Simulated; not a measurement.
# SnVNi2, PBE: a self-consistent calculation at fixed positions

Program: an electronic-structure code (development build), plane waves with its own PAW datasets. The cell is a known structure type with other elements put in, at an estimated volume. It was generated, and needn't be a real material.

## Input

Lengths are in Å, energies in eV and positions fractional. Keys for the starting density, mixing and convergence are left out.

```yaml
crystal:
  lattice:
    - [0.0, 2.993472, 2.993472]
    - [2.993472, 0.0, 2.993472]
    - [2.993472, 2.993472, 0.0]
  atoms:
    - { symbol: Sn, position: [0.0, 0.0, 0.0] }
    - { symbol: V, position: [0.5, 0.5, 0.5] }
    - { symbol: Ni, position: [0.25, 0.25, 0.25] }
    - { symbol: Ni, position: [0.75, 0.75, 0.75] }
kpoints:
  mp_grid: { grid: [5, 5, 5], shift: [0.0, 0.0, 0.0] }
magnetization:
  spin_polarized: false
scf:
  occupations: { method: fermi_dirac, width: 0.0524 }
  lower_state_search: "off"
hamiltonian:
  pseudopotentials: { kind: paw }
  xc: pbe
basis:
  ecutwfc: 420
```

## Result

- Free energy: -20616.4553 eV per cell, -5154.1138 eV per atom (its zero depends on the PAW datasets)
- Energy extrapolated to zero smearing: -20616.4294 eV per cell
- Valence electrons: 63
- k-points at the start of the run: 10
- Spin: not polarised

Electrons near each atom are the smooth valence density's integral over a sphere (radii in Å: Sn 1.40, V 1.40, Ni 1.38). The spheres may overlap, only waves up to 11 Å⁻¹ are summed, and the values aren't ionic charges.

| Atom | Electrons |
|---|---|
| Sn 1 | 12.71 |
| V 2 | 12.31 |
| Ni 3 | 17.98 |
| Ni 4 | 17.98 |

Long-wave Fourier components of the smooth valence density, as its integral over the cell times exp(-iG·r), in electrons:

| h k l | d, Å | Re | Im |
|---|---|---|---|
| 0 1 0 | 3.457 | -0.03 | 0.00 |
| 1 0 0 | 3.457 | -0.03 | 0.00 |
| 1 1 1 | 3.457 | -0.03 | 0.00 |
| 0 0 1 | 3.457 | -0.03 | 0.00 |
| 0 1 1 | 2.994 | -10.8 | 0.00 |
| 1 0 1 | 2.994 | -10.8 | 0.00 |
| 1 1 0 | 2.994 | -10.8 | 0.00 |
| 0 1 -1 | 2.117 | 33.6 | 0.00 |
| 1 0 -1 | 2.117 | 33.6 | 0.00 |
| 1 1 2 | 2.117 | 33.6 | 0.00 |
| 1 2 1 | 2.117 | 33.6 | 0.00 |
| 1 -1 0 | 2.117 | 33.6 | 0.00 |
| 2 1 1 | 2.117 | 33.6 | 0.00 |
| 0 1 2 | 1.805 | -0.48 | 0.00 |

This state isn't known to be the ground state.
